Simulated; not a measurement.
# B2La5Ga6, PBE: a self-consistent calculation at fixed positions

Program: an electronic-structure code (development build), plane waves with its own PAW datasets. The cell is a known structure type with other elements put in, at an estimated volume. It was generated, and needn't be a real material.

## Input

Lengths are in Å, energies in eV and positions fractional. Keys for the starting density, mixing and convergence are left out.

```yaml
crystal:
  lattice:
    - [0.0, 4.002923, 0.0]
    - [6.840097, -2.001462, 0.0]
    - [2.728338, 0.0, -9.492945]
  atoms:
    - { symbol: B, position: [0.9446, 0.8892, 0.5852] }
    - { symbol: B, position: [0.0554, 0.1108, 0.4148] }
    - { symbol: La, position: [0.37571, 0.75142, 0.3762] }
    - { symbol: La, position: [0.62429, 0.24858, 0.6238] }
    - { symbol: La, position: [0.31041, 0.62082, 0.81454] }
    - { symbol: La, position: [0.68959, 0.37918, 0.18546] }
    - { symbol: Ga, position: [0.0262, 0.0524, 0.26] }
    - { symbol: Ga, position: [0.9738, 0.9476, 0.74] }
    - { symbol: Ga, position: [0.3442, 0.6884, 0.0783] }
    - { symbol: Ga, position: [0.6558, 0.3116, 0.9217] }
    - { symbol: La, position: [0.0, 0.0, 0.0] }
    - { symbol: Ga, position: [0.1725, 0.345, 0.4135] }
    - { symbol: Ga, position: [0.8275, 0.655, 0.5865] }
kpoints:
  mp_grid: { grid: [5, 3, 2], shift: [0.5, 0.5, 0.5] }
magnetization:
  spin_polarized: false
scf:
  occupations: { method: fermi_dirac }
  lower_state_search: "off"
hamiltonian:
  pseudopotentials: { kind: paw }
  xc: pbe
basis:
  ecutwfc: 420
```

## Result

- Free energy: -54251.4360 eV per cell, -4173.1874 eV per atom (its zero depends on the PAW datasets)
- Energy extrapolated to zero smearing: -54251.2557 eV per cell
- Valence electrons: 139
- k-points at the start of the run: 15
- Spin: not polarised

Electrons near each atom are the smooth valence density's integral over a sphere (radii in Å: B 1.15, La 1.40, Ga 1.40). The spheres may overlap, only waves up to 11 Å⁻¹ are summed, and the values aren't ionic charges.

| Atom | Electrons |
|---|---|
| B 1 | 3.76 |
| B 2 | 3.76 |
| La 3 | 8.37 |
| La 4 | 8.37 |
| La 5 | 8.37 |
| La 6 | 8.37 |
| Ga 7 | 12.84 |
| Ga 8 | 12.84 |
| Ga 9 | 12.20 |
| Ga 10 | 12.20 |
| La 11 | 8.48 |
| Ga 12 | 13.01 |
| Ga 13 | 13.01 |

Long-wave Fourier components of the smooth valence density, as its integral over the cell times exp(-iG·r), in electrons:

| h k l | d, Å | Re | Im |
|---|---|---|---|
| 0 0 1 | 9.493 | -2.13 | 0.00 |
| 0 1 0 | 6.574 | 0.37 | 0.00 |
| 0 1 1 | 6.277 | -5.58 | 0.00 |
| 0 1 -1 | 4.817 | 9.56 | 0.00 |
| 0 0 2 | 4.747 | 0.41 | 0.00 |
| 0 1 2 | 4.480 | 0.18 | 0.00 |
| 1 0 0 | 3.829 | 15.4 | 0.00 |
| 1 -1 0 | 3.829 | 15.4 | 0.00 |
| 1 0 1 | 3.655 | -30.0 | 0.00 |
| 1 -1 -1 | 3.655 | -30.0 | 0.00 |
| 1 0 -1 | 3.456 | 4.03 | 0.00 |
| 1 -1 1 | 3.456 | 4.03 | 0.00 |
| 0 1 -2 | 3.425 | -33.7 | 0.00 |
| 0 2 1 | 3.411 | 2.89 | 0.00 |

This state isn't known to be the ground state.
